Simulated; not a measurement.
# Cs2Mn2P2F2, a composed functional: a self-consistent calculation at fixed positions

Program: an electronic-structure code (development build), plane waves with its own PAW datasets. The cell is a known structure type with other elements put in, then strained and with its atoms displaced. It was generated, and needn't be a real material.

## Input

Lengths are in Å, energies in eV and positions fractional. Keys for the starting density, mixing and convergence are left out.

```yaml
crystal:
  lattice:
    - [4.53558, 0.023119, 0.016255]
    - [0.023119, 4.457098, -0.050485]
    - [0.036965, -0.114806, 10.151916]
  atoms:
    - { symbol: Cs, position: [0.260754, 0.197052, 0.344993] }
    - { symbol: Cs, position: [0.772487, 0.777274, 0.679095] }
    - { symbol: Mn, position: [0.221593, 0.724578, 0.978972] }
    - { symbol: Mn, position: [0.775978, 0.22969, 0.017413] }
    - { symbol: P, position: [0.739258, 0.795023, 0.177559] }
    - { symbol: P, position: [0.30287, 0.174461, 0.85679] }
    - { symbol: F, position: [0.238813, 0.786863, 0.490105] }
    - { symbol: F, position: [0.735362, 0.285638, 0.507571] }
kpoints:
  mp_grid: { grid: [4, 4, 2], shift: [0.0, 0.5, 0.5] }
magnetization:
  spin_polarized: false
scf:
  occupations: { method: fermi_dirac }
  lower_state_search: "off"
hamiltonian:
  pseudopotentials: { kind: paw }
  xc:
    exchange: { pbe: { weight: 1.0, kappa: 0.817, mu: 0.1865 } }
    correlation: pbesol
basis:
  ecutwfc: 420
```

## Result

- Free energy: -22197.3333 eV per cell, -2774.6667 eV per atom (its zero depends on the PAW datasets)
- Energy extrapolated to zero smearing: -22197.0834 eV per cell
- Valence electrons: 72
- k-points at the start of the run: 16
- Spin: not polarised

Electrons near each atom are the smooth valence density's integral over a sphere (radii in Å: Cs 1.40, Mn 1.40, P 1.39, F 0.96). The spheres may overlap, only waves up to 11 Å⁻¹ are summed, and the values aren't ionic charges.

| Atom | Electrons |
|---|---|
| Cs 1 | 6.73 |
| Cs 2 | 6.70 |
| Mn 3 | 13.95 |
| Mn 4 | 13.91 |
| P 5 | 3.98 |
| P 6 | 4.20 |
| F 7 | 6.65 |
| F 8 | 6.63 |

Long-wave Fourier components of the smooth valence density, as its integral over the cell times exp(-iG·r), in electrons:

| h k l | d, Å | Re | Im |
|---|---|---|---|
| 0 0 1 | 10.150 | 11.5 | 0.28 |
| 0 0 2 | 5.075 | 29.5 | 2.33 |
| 1 0 0 | 4.535 | 3.26 | 0.10 |
| 0 1 0 | 4.456 | 4.61 | 0.30 |
| 1 0 1 | 4.152 | 1.82 | 0.62 |
| 1 0 -1 | 4.129 | 5.05 | -0.07 |
| 0 1 -1 | 4.115 | 5.58 | 0.89 |
| 0 1 1 | 4.046 | -6.26 | -0.70 |
| 1 0 2 | 3.394 | 20.1 | -2.59 |
| 0 1 -2 | 3.387 | -4.86 | -2.62 |
| 0 0 3 | 3.383 | 12.2 | 0.17 |
| 1 0 -2 | 3.369 | -12.9 | -0.60 |
| 0 1 2 | 3.311 | 1.27 | -1.32 |
| 1 1 0 | 3.195 | 21.8 | 1.81 |

This state isn't known to be the ground state.
